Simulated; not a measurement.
# Tl3AsS3, ωPBEh: a self-consistent calculation at fixed positions

Program: an electronic-structure code (development build), plane waves with its own PAW datasets. The cell matches entry 9011432 of the Crystallography Open Database, at 0.975 times its volume per atom.

## Input

Lengths are in Å, energies in eV and positions fractional. Keys for the starting density, mixing and convergence are left out.

```yaml
crystal:
  lattice:
    - [5.945797, 0.0, 0.0]
    - [-1.62591, 5.719167, 0.0]
    - [-1.62591, -2.152571, 5.298617]
  atoms:
    - { symbol: Tl, position: [0.9957, 0.9957, 0.6088] }
    - { symbol: Tl, position: [0.6088, 0.9957, 0.9957] }
    - { symbol: Tl, position: [0.9957, 0.6088, 0.9957] }
    - { symbol: As, position: [0.4458, 0.4458, 0.4458] }
    - { symbol: S, position: [0.431, 0.431, 0.067] }
    - { symbol: S, position: [0.067, 0.431, 0.431] }
    - { symbol: S, position: [0.431, 0.067, 0.431] }
kpoints:
  mp_grid: { grid: [2, 2, 2], shift: [0, 0, 0] }
magnetization:
  spin_polarized: false
scf:
  occupations: { method: gaussian, width: 0.0851 }
hamiltonian:
  pseudopotentials: { kind: paw }
  xc: wpbeh
basis:
  ecutwfc: 420
```

## Result

The hybrid ran on the mesh above. Its free energy and density were then corrected to a 4×4×4 mesh, by adding the change that a PBE run showed between the two meshes.

- Free energy: -41875.8678 eV per cell, -5982.2668 eV per atom (its zero depends on the PAW datasets)
- Valence electrons: 72
- k-points at the start of the run: 4
- Spin: not polarised

Electrons near each atom are the smooth valence density's integral over a sphere (radii in Å: Tl 1.40, As 1.40, S 1.32). The spheres may overlap, only waves up to 11 Å⁻¹ are summed, and the values aren't ionic charges.

| Atom | Electrons |
|---|---|
| Tl 1 | 11.16 |
| Tl 2 | 11.16 |
| Tl 3 | 11.16 |
| As 4 | 14.33 |
| S 5 | 5.36 |
| S 6 | 5.36 |
| S 7 | 5.36 |

Long-wave Fourier components of the smooth valence density, as its integral over the cell times exp(-iG·r), in electrons:

| h k l | d, Å | Re | Im |
|---|---|---|---|
| 1 0 0 | 5.299 | -3.74 | -3.00 |
| 0 0 1 | 5.299 | -3.74 | -3.00 |
| 0 1 0 | 5.299 | -3.74 | -3.00 |
| 1 0 -1 | 4.745 | 6.01 | 0.00 |
| 1 -1 0 | 4.745 | 6.01 | 0.00 |
| 0 1 -1 | 4.745 | 6.01 | 0.00 |
| 1 1 -1 | 3.535 | -21.6 | 1.62 |
| 1 -1 -1 | 3.535 | -21.6 | -1.62 |
| 1 -1 1 | 3.535 | -21.6 | 1.62 |
| 1 0 1 | 3.194 | -0.35 | 18.0 |
| 1 1 0 | 3.194 | -0.35 | 18.0 |
| 0 1 1 | 3.194 | -0.35 | 18.0 |
| 2 -1 0 | 2.834 | -8.43 | -10.1 |
| 0 1 -2 | 2.834 | -8.43 | 10.1 |

This state isn't known to be the ground state.
